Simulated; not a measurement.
# RbF3V, PBE +U: a self-consistent calculation at fixed positions

Program: an electronic-structure code (development build), plane waves with its own PAW datasets. The cell is strained, with displaced atoms. It was generated, and needn't be a real material.

## Input

Lengths are in Å, energies in eV and positions fractional. Keys for the starting density, mixing and convergence are left out.

```yaml
crystal:
  lattice:
    - [4.051884, 0.001152, -0.053849]
    - [0.001152, 4.177206, -0.031083]
    - [-0.053849, -0.031083, 4.095433]
  atoms:
    - { symbol: Rb, position: [0.009942, 0.996684, 0.970257] }
    - { symbol: F, position: [0.533254, 0.48135, 0.033308] }
    - { symbol: F, position: [0.015481, 0.504232, 0.564858] }
    - { symbol: F, position: [0.501382, 0.018724, 0.519781] }
    - { symbol: V, position: [0.484413, 0.473044, 0.499883] }
kpoints:
  mp_grid: { grid: [5, 4, 5], shift: [0.5, 0.0, 0.0] }
magnetization:
  spin_polarized: true
scf:
  occupations: { method: fermi_dirac }
hamiltonian:
  pseudopotentials: { kind: paw }
  xc: pbe
  hubbard:
    projectors: all-electron-ortho-atomic
    sites: [{ species: V, l: d, u_eff: 1.14 }]
basis:
  ecutwfc: 420
```

## Result

- Free energy: -8608.5848 eV per cell, -1721.7170 eV per atom (its zero depends on the PAW datasets)
- Energy extrapolated to zero smearing: -8608.5848 eV per cell
- Valence electrons: 43
- k-points at the start of the run: 51
- Spin: collinear
- Total spin moment of the cell: about 3.0 μB

Electrons near each atom are the smooth valence density's integral over a sphere (radii in Å: Rb 1.40, F 0.96, V 1.40). The spheres may overlap, only waves up to 11 Å⁻¹ are summed, and the values aren't ionic charges. The spin moments are the program's own, from other spheres that don't overlap.

| Atom | Electrons | Spin moment, μB |
|---|---|---|
| Rb 1 | 7.52 | 0.01 |
| F 2 | 6.76 | 0.03 |
| F 3 | 6.77 | 0.03 |
| F 4 | 6.76 | 0.03 |
| V 5 | 12.66 | 2.06 |

Eigenvalues of the Hubbard occupation matrices (spin up; spin down):

- V 5 3d: 0.13 0.14 0.98 0.99 0.99; 0.04 0.05 0.05 0.11 0.11

Long-wave Fourier components of the smooth valence density, as its integral over the cell times exp(-iG·r), in electrons:

| h k l | d, Å | Re | Im |
|---|---|---|---|
| 0 1 0 | 4.177 | -10.3 | -2.88 |
| 0 0 1 | 4.094 | -10.1 | 3.00 |
| 1 0 0 | 4.051 | -10.3 | -0.59 |
| 0 1 -1 | 2.946 | 6.65 | 0.97 |
| 1 0 -1 | 2.918 | 6.92 | -1.23 |
| 1 1 0 | 2.908 | 6.56 | 2.89 |
| 1 -1 0 | 2.908 | 6.54 | -2.87 |
| 0 1 1 | 2.902 | 6.26 | 1.75 |
| 1 0 1 | 2.842 | 7.63 | 5.36 |
| 1 1 -1 | 2.405 | 10.1 | -0.67 |
| 1 -1 -1 | 2.380 | 9.49 | 1.88 |
| 1 -1 1 | 2.361 | 8.73 | -3.87 |
| 1 1 1 | 2.339 | 9.06 | -6.39 |
| 0 2 0 | 2.088 | 20.2 | 1.88 |

This state isn't known to be the ground state.
